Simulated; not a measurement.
# PbOYb3, a composed functional: a self-consistent calculation at fixed positions

Program: an electronic-structure code (development build), plane waves with its own PAW datasets. The cell is strained, with displaced atoms. It was generated, and needn't be a real material.

## Input

Lengths are in Å, energies in eV and positions fractional. Keys for the starting density, mixing and convergence are left out.

```yaml
crystal:
  lattice:
    - [4.837038, 0.030885, 0.00413]
    - [0.030885, 4.848283, -0.015761]
    - [0.00413, -0.015761, 4.884964]
  atoms:
    - { symbol: Pb, position: [0.00397, 0.01471, 0.012234] }
    - { symbol: O, position: [0.507126, 0.504403, 0.507446] }
    - { symbol: Yb, position: [0.004603, 0.491215, 0.500421], spin: 1.0 }
    - { symbol: Yb, position: [0.464967, 0.000201, 0.487069], spin: 1.0 }
    - { symbol: Yb, position: [0.508744, 0.489992, 0.989775], spin: 1.0 }
kpoints:
  mp_grid: { grid: [2, 2, 2], shift: [0, 0, 0] }
magnetization:
  spin_polarized: true
scf:
  occupations: { method: fermi_dirac }
hamiltonian:
  pseudopotentials: { kind: paw }
  xc: { preset: r2scan0, exx: 0.147 }
basis:
  ecutwfc: 500
```

## Result

The hybrid ran on the mesh above. Its free energy and density were then corrected to a 4×4×4 mesh, by adding the change that an r2SCAN run showed between the two meshes.

- Free energy: -53901.2892 eV per cell, -10780.2578 eV per atom (its zero depends on the PAW datasets)
- Valence electrons: 92
- k-points at the start of the run: 8
- Spin: collinear, with every site's spin moment under 0.01 μB

Electrons near each atom are the smooth valence density's integral over a sphere (radii in Å: Pb 1.40, O 0.95, Yb 1.40). The spheres may overlap, only waves up to 11 Å⁻¹ are summed, and the values aren't ionic charges.

| Atom | Electrons |
|---|---|
| Pb 1 | 12.22 |
| O 2 | 5.72 |
| Yb 3 | 22.15 |
| Yb 4 | 22.15 |
| Yb 5 | 22.14 |

Long-wave Fourier components of the smooth valence density, as its integral over the cell times exp(-iG·r), in electrons:

| h k l | d, Å | Re | Im |
|---|---|---|---|
| 0 0 1 | 4.885 | -14.8 | -0.87 |
| 0 1 0 | 4.848 | -14.7 | -3.29 |
| 1 0 0 | 4.837 | -14.2 | -3.94 |
| 0 1 -1 | 3.452 | -4.21 | 2.49 |
| 1 1 0 | 3.446 | -3.90 | -5.58 |
| 1 0 1 | 3.440 | -5.15 | 4.33 |
| 1 0 -1 | 3.434 | -4.29 | 5.49 |
| 0 1 1 | 3.430 | -4.25 | -4.57 |
| 1 -1 0 | 3.402 | -3.94 | -3.98 |
| 1 1 -1 | 2.820 | 50.2 | 1.55 |
| 1 1 1 | 2.812 | 49.4 | 5.41 |
| 1 -1 1 | 2.800 | 49.3 | 2.69 |
| 1 -1 -1 | 2.784 | 49.4 | -1.06 |
| 0 0 2 | 2.442 | 52.6 | 2.87 |

This state isn't known to be the ground state.
